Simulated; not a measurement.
# K4P4Ni2, a composed functional: a self-consistent calculation at fixed positions

Program: an electronic-structure code (development build), plane waves with its own PAW datasets. The cell is a known structure type with other elements put in, then strained and with its atoms displaced. It was generated, and needn't be a real material.

## Input

Lengths are in Å, energies in eV and positions fractional. Keys for the starting density, mixing and convergence are left out.

```yaml
crystal:
  lattice:
    - [6.388856, -0.055415, -0.077796]
    - [3.252586, -6.651537, 0.185621]
    - [0.067654, 0.18604, -5.397014]
  atoms:
    - { symbol: K, position: [0.407799, 0.163512, 0.716658] }
    - { symbol: K, position: [0.601934, 0.801773, 0.240321] }
    - { symbol: K, position: [0.792723, 0.4105, 0.755334] }
    - { symbol: K, position: [0.204585, 0.589658, 0.260633] }
    - { symbol: P, position: [0.277509, 0.797289, 0.755129] }
    - { symbol: P, position: [0.700613, 0.207666, 0.26431] }
    - { symbol: P, position: [0.062798, 0.202691, 0.224735] }
    - { symbol: P, position: [0.922221, 0.788525, 0.744455] }
    - { symbol: Ni, position: [0.000411, 0.019917, 0.974298] }
    - { symbol: Ni, position: [0.000229, 0.00165, 0.501688] }
kpoints:
  mp_grid: { grid: [3, 3, 4], shift: [0.5, 0.5, 0.5] }
magnetization:
  spin_polarized: false
scf:
  occupations: { method: fermi_dirac }
  lower_state_search: "off"
hamiltonian:
  pseudopotentials: { kind: paw }
  xc: { exchange: { rpw86: 0.11, b88: 0.89 }, correlation: lyp }
basis:
  ecutwfc: 420
```

## Result

- Free energy: -20928.1064 eV per cell, -2092.8106 eV per atom (its zero depends on the PAW datasets)
- Energy extrapolated to zero smearing: -20928.0863 eV per cell
- Valence electrons: 92
- k-points at the start of the run: 18
- Spin: not polarised

Electrons near each atom are the smooth valence density's integral over a sphere (radii in Å: K 1.40, P 1.39, Ni 1.38). The spheres may overlap, only waves up to 11 Å⁻¹ are summed, and the values aren't ionic charges.

| Atom | Electrons |
|---|---|
| K 1 | 7.86 |
| K 2 | 7.86 |
| K 3 | 7.92 |
| K 4 | 7.91 |
| P 5 | 4.83 |
| P 6 | 4.63 |
| P 7 | 4.89 |
| P 8 | 4.64 |
| Ni 9 | 18.42 |
| Ni 10 | 17.98 |

Long-wave Fourier components of the smooth valence density, as its integral over the cell times exp(-iG·r), in electrons:

| h k l | d, Å | Re | Im |
|---|---|---|---|
| 0 1 0 | 6.611 | 31.6 | -1.56 |
| 1 1 0 | 5.793 | 30.0 | -3.00 |
| 1 0 0 | 5.709 | 30.3 | 0.56 |
| 0 0 1 | 5.386 | -1.32 | 2.74 |
| 0 1 -1 | 4.324 | -7.37 | -4.61 |
| 0 1 1 | 4.042 | 6.30 | 2.94 |
| 1 0 1 | 4.025 | -0.96 | 3.69 |
| 1 1 -1 | 3.958 | -3.15 | -5.86 |
| 1 1 1 | 3.932 | 3.73 | -1.78 |
| 1 0 -1 | 3.819 | 2.83 | -1.73 |
| 1 2 0 | 3.660 | 19.9 | -4.31 |
| 1 -1 0 | 3.596 | 20.9 | 1.19 |
| 0 2 0 | 3.306 | 18.4 | -5.48 |
| 2 1 0 | 3.193 | 43.5 | -2.04 |

This state isn't known to be the ground state.
